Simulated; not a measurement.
# Mn4Sn4O12, PBE +U: a self-consistent calculation at fixed positions

Program: an electronic-structure code (development build), plane waves with its own PAW datasets. The cell matches entry 1004021 of the Crystallography Open Database, at 0.987 times its volume per atom.

## Input

Lengths are in Å, energies in eV and positions fractional. Keys for the starting density, mixing and convergence are left out.

```yaml
crystal:
  lattice:
    - [5.71411623, 0.0, 0.0]
    - [3.22417515, 4.71761019, 0.0]
    - [6.4483503, 3.40342319, 8.79999782]
  atoms:
    - { symbol: Mn, position: [0.3617, 0.3617, 0.18085] }
    - { symbol: Mn, position: [0.3617, 0.3617, 0.68085] }
    - { symbol: Mn, position: [0.6383, 0.6383, 0.31915] }
    - { symbol: Mn, position: [0.6383, 0.6383, 0.81915] }
    - { symbol: Sn, position: [0.1512, 0.1512, 0.0756] }
    - { symbol: Sn, position: [0.1512, 0.1512, 0.5756] }
    - { symbol: Sn, position: [0.8488, 0.8488, 0.4244] }
    - { symbol: Sn, position: [0.8488, 0.8488, 0.9244] }
    - { symbol: O, position: [0.557, 0.96, 0.1135] }
    - { symbol: O, position: [0.557, 0.96, 0.6135] }
    - { symbol: O, position: [0.227, 0.557, 0.48] }
    - { symbol: O, position: [0.227, 0.557, 0.98] }
    - { symbol: O, position: [0.96, 0.227, 0.2785] }
    - { symbol: O, position: [0.96, 0.227, 0.7785] }
    - { symbol: O, position: [0.443, 0.04, 0.3865] }
    - { symbol: O, position: [0.443, 0.04, 0.8865] }
    - { symbol: O, position: [0.773, 0.443, 0.02] }
    - { symbol: O, position: [0.773, 0.443, 0.52] }
    - { symbol: O, position: [0.04, 0.773, 0.2215] }
    - { symbol: O, position: [0.04, 0.773, 0.7215] }
kpoints:
  mp_grid: { grid: [4, 4, 2], shift: [0.5, 0.5, 0.0] }
magnetization:
  spin_polarized: true
scf:
  occupations: { method: fermi_dirac }
hamiltonian:
  pseudopotentials: { kind: paw }
  xc: pbe
  hubbard:
    projectors: all-electron-ortho-atomic
    sites: [{ species: Mn, l: d, u_eff: 2.0 }]
basis:
  ecutwfc: 420
```

## Result

- Free energy: -46499.7427 eV per cell, -2324.9871 eV per atom (its zero depends on the PAW datasets)
- Energy extrapolated to zero smearing: -46499.7424 eV per cell
- Valence electrons: 188
- k-points at the start of the run: 16 (the crystal's symmetry wasn't imposed)
- Spin: collinear
- Total spin moment of the cell: about 0.0 μB

Electrons near each atom are the smooth valence density's integral over a sphere (radii in Å: Mn 1.40, Sn 1.40, O 0.95). The spheres may overlap, only waves up to 11 Å⁻¹ are summed, and the values aren't ionic charges. The spin moments are the program's own, from other spheres that don't overlap.

| Atom | Electrons | Spin moment, μB |
|---|---|---|
| Mn 1 | 14.13 | 4.13 |
| Mn 2 | 14.13 | 4.13 |
| Mn 3 | 14.13 | -4.13 |
| Mn 4 | 14.13 | -4.13 |
| Sn 5 | 12.77 | 0.00 |
| Sn 6 | 12.77 | 0.00 |
| Sn 7 | 12.77 | 0.00 |
| Sn 8 | 12.77 | 0.00 |
| O 9 | 5.74 | -0.01 |
| O 10 | 5.74 | -0.01 |
| O 11 | 5.74 | -0.01 |
| O 12 | 5.74 | -0.01 |
| O 13 | 5.74 | -0.01 |
| O 14 | 5.74 | -0.01 |
| O 15 | 5.74 | 0.01 |
| O 16 | 5.74 | 0.01 |
| O 17 | 5.74 | 0.01 |
| O 18 | 5.74 | 0.01 |
| O 19 | 5.74 | 0.01 |
| O 20 | 5.74 | 0.01 |

Long-wave Fourier components of the smooth valence density, as its integral over the cell times exp(-iG·r), in electrons:

| h k l | d, Å | Re | Im |
|---|---|---|---|
| 1 1 2 | 4.813 | -0.39 | 0.00 |
| 0 1 0 | 4.400 | -3.84 | 0.00 |
| 1 0 0 | 4.400 | -3.84 | 0.00 |
| 0 0 2 | 4.400 | -3.84 | 0.00 |
| 0 1 2 | 3.891 | -28.4 | 0.00 |
| 1 0 2 | 3.891 | -28.4 | 0.00 |
| 1 1 0 | 3.891 | -28.4 | 0.00 |
| 1 2 2 | 2.844 | -55.5 | 0.00 |
| 2 1 2 | 2.844 | -55.5 | 0.00 |
| 1 1 4 | 2.844 | -55.5 | 0.00 |
| 1 -1 0 | 2.667 | 44.1 | 0.00 |
| 0 1 -2 | 2.667 | 44.1 | 0.00 |
| 1 0 -2 | 2.667 | 44.1 | 0.00 |
| 1 2 4 | 2.449 | 11.8 | 0.00 |

This state isn't known to be the ground state.
